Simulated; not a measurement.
# Si4As8, PBE: a self-consistent calculation at fixed positions

Program: an electronic-structure code (development build), plane waves with its own PAW datasets. The cell is strained, with displaced atoms. It was generated, and needn't be a real material.

## Input

Lengths are in Å, energies in eV and positions fractional. Keys for the starting density, mixing and convergence are left out.

```yaml
crystal:
  lattice:
    - [6.010293, 0.051236, 0.005332]
    - [0.051236, 6.107093, -0.225335]
    - [0.005332, -0.225335, 5.846236]
  atoms:
    - { symbol: Si, position: [0.994698, 0.007042, 0.041089] }
    - { symbol: Si, position: [0.540984, 0.978854, 0.519727] }
    - { symbol: Si, position: [0.545004, 0.505416, 0.002944] }
    - { symbol: Si, position: [0.019147, 0.541707, 0.482326] }
    - { symbol: As, position: [0.388585, 0.370257, 0.379717] }
    - { symbol: As, position: [0.071834, 0.594109, 0.855528] }
    - { symbol: As, position: [0.890776, 0.09943, 0.594294] }
    - { symbol: As, position: [0.627338, 0.923902, 0.157779] }
    - { symbol: As, position: [0.591091, 0.611491, 0.614042] }
    - { symbol: As, position: [0.865499, 0.395444, 0.149117] }
    - { symbol: As, position: [0.097322, 0.897823, 0.381583] }
    - { symbol: As, position: [0.344127, 0.119584, 0.879572] }
kpoints:
  mp_grid: { grid: [3, 3, 3], shift: [0.5, 0.5, 0.0] }
magnetization:
  spin_polarized: false
scf:
  occupations: { method: fermi_dirac }
  lower_state_search: "off"
hamiltonian:
  pseudopotentials: { kind: paw }
  xc: pbe
basis:
  ecutwfc: 420
```

## Result

- Free energy: -41387.3348 eV per cell, -3448.9446 eV per atom (its zero depends on the PAW datasets)
- Energy extrapolated to zero smearing: -41387.2827 eV per cell
- Valence electrons: 136
- k-points at the start of the run: 14
- Spin: not polarised

Electrons near each atom are the smooth valence density's integral over a sphere (radii in Å: Si 1.40, As 1.40). The spheres may overlap, only waves up to 11 Å⁻¹ are summed, and the values aren't ionic charges.

| Atom | Electrons |
|---|---|
| Si 1 | 3.61 |
| Si 2 | 3.80 |
| Si 3 | 3.42 |
| Si 4 | 3.75 |
| As 5 | 14.22 |
| As 6 | 14.18 |
| As 7 | 14.56 |
| As 8 | 14.32 |
| As 9 | 14.34 |
| As 10 | 14.42 |
| As 11 | 14.72 |
| As 12 | 14.05 |

Long-wave Fourier components of the smooth valence density, as its integral over the cell times exp(-iG·r), in electrons:

| h k l | d, Å | Re | Im |
|---|---|---|---|
| 0 1 0 | 6.093 | 2.21 | -3.48 |
| 1 0 0 | 6.010 | 4.13 | 3.36 |
| 0 0 1 | 5.834 | -7.55 | -4.89 |
| 0 1 -1 | 4.382 | 1.28 | 1.68 |
| 1 1 0 | 4.316 | -1.69 | 1.52 |
| 1 -1 0 | 4.243 | 5.53 | -3.71 |
| 1 0 1 | 4.192 | 8.02 | 1.15 |
| 1 0 -1 | 4.180 | -5.58 | -2.40 |
| 0 1 1 | 4.064 | -5.03 | -7.30 |
| 1 1 -1 | 3.558 | -34.4 | -0.20 |
| 1 -1 1 | 3.524 | -27.9 | -3.73 |
| 1 1 1 | 3.387 | -28.8 | -4.89 |
| 1 -1 -1 | 3.346 | -29.3 | -8.40 |
| 0 2 0 | 3.047 | 24.3 | -1.55 |

This state isn't known to be the ground state.
